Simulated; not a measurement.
# Se2V2O8, PBE with spin-orbit coupling: a self-consistent calculation at fixed positions

Program: an electronic-structure code (development build), plane waves with its own PAW datasets. The cell is a known structure type with other elements put in, at an estimated volume. It was generated, and needn't be a real material.

## Input

Lengths are in Å, energies in eV and positions fractional. Keys for the starting density, mixing and convergence are left out.

```yaml
crystal:
  lattice:
    - [-3.530007, 3.530007, 3.138576]
    - [3.530007, -3.530007, 3.138576]
    - [3.530007, 3.530007, -3.138576]
  atoms:
    - { symbol: Se, position: [0.875, 0.125, 0.75] }
    - { symbol: Se, position: [0.125, 0.875, 0.25] }
    - { symbol: V, position: [0.625, 0.375, 0.25] }
    - { symbol: V, position: [0.375, 0.625, 0.75] }
    - { symbol: O, position: [0.6416, 0.2053, 0.4363] }
    - { symbol: O, position: [0.2053, 0.269, 0.5637] }
    - { symbol: O, position: [0.269, 0.2053, 0.0637] }
    - { symbol: O, position: [0.2053, 0.6416, 0.9363] }
    - { symbol: O, position: [0.3584, 0.7947, 0.5637] }
    - { symbol: O, position: [0.7947, 0.3584, 0.0637] }
    - { symbol: O, position: [0.731, 0.7947, 0.9363] }
    - { symbol: O, position: [0.7947, 0.731, 0.4363] }
kpoints:
  mp_grid: { grid: [4, 4, 4], shift: [0.0, 0.0, 0.0] }
magnetization:
  noncollinear: true
  spin_orbit: true
scf:
  occupations: { method: fermi_dirac }
hamiltonian:
  pseudopotentials: { kind: paw_fr }
  xc: pbe
total_charge: 1
basis:
  ecutwfc: 420
```

## Result

- Free energy: -21304.0214 eV per cell, -1775.3351 eV per atom (its zero depends on the PAW datasets)
- Energy extrapolated to zero smearing: -21303.9581 eV per cell
- Valence electrons: 105
- k-points at the start of the run: 13
- Spin: spinor wavefunctions, with every site's spin moment under 0.01 μB

Electrons near each atom are the smooth valence density's integral over a sphere (radii in Å: Se 1.40, V 1.40, O 0.95). The spheres may overlap, only waves up to 11 Å⁻¹ are summed, and the values aren't ionic charges.

| Atom | Electrons |
|---|---|
| Se 1 | 14.25 |
| Se 2 | 14.25 |
| V 3 | 14.98 |
| V 4 | 14.98 |
| O 5 | 5.62 |
| O 6 | 5.62 |
| O 7 | 5.62 |
| O 8 | 5.62 |
| O 9 | 5.62 |
| O 10 | 5.62 |
| O 11 | 5.62 |
| O 12 | 5.62 |

Long-wave Fourier components of the smooth valence density, as its integral over the cell times exp(-iG·r), in electrons:

| h k l | d, Å | Re | Im |
|---|---|---|---|
| 1 0 0 | 4.691 | 1.68 | 0.00 |
| 0 1 0 | 4.691 | 1.68 | 0.00 |
| 0 1 -1 | 4.691 | -1.68 | 0.00 |
| 1 0 -1 | 4.691 | 1.68 | 0.00 |
| 1 -1 1 | 3.530 | -46.8 | 0.00 |
| 1 -1 -1 | 3.530 | 46.8 | 0.00 |
| 1 0 1 | 2.821 | 6.32 | 0.00 |
| 0 1 1 | 2.821 | -6.32 | 0.00 |
| 0 1 -2 | 2.821 | 6.32 | 0.00 |
| 1 0 -2 | 2.821 | 6.32 | 0.00 |
| 1 -2 1 | 2.821 | 6.32 | 0.00 |
| 2 -1 0 | 2.821 | 6.32 | 0.00 |
| 2 -1 -1 | 2.821 | -6.32 | 0.00 |
| 1 -2 0 | 2.821 | 6.32 | 0.00 |

This state isn't known to be the ground state.
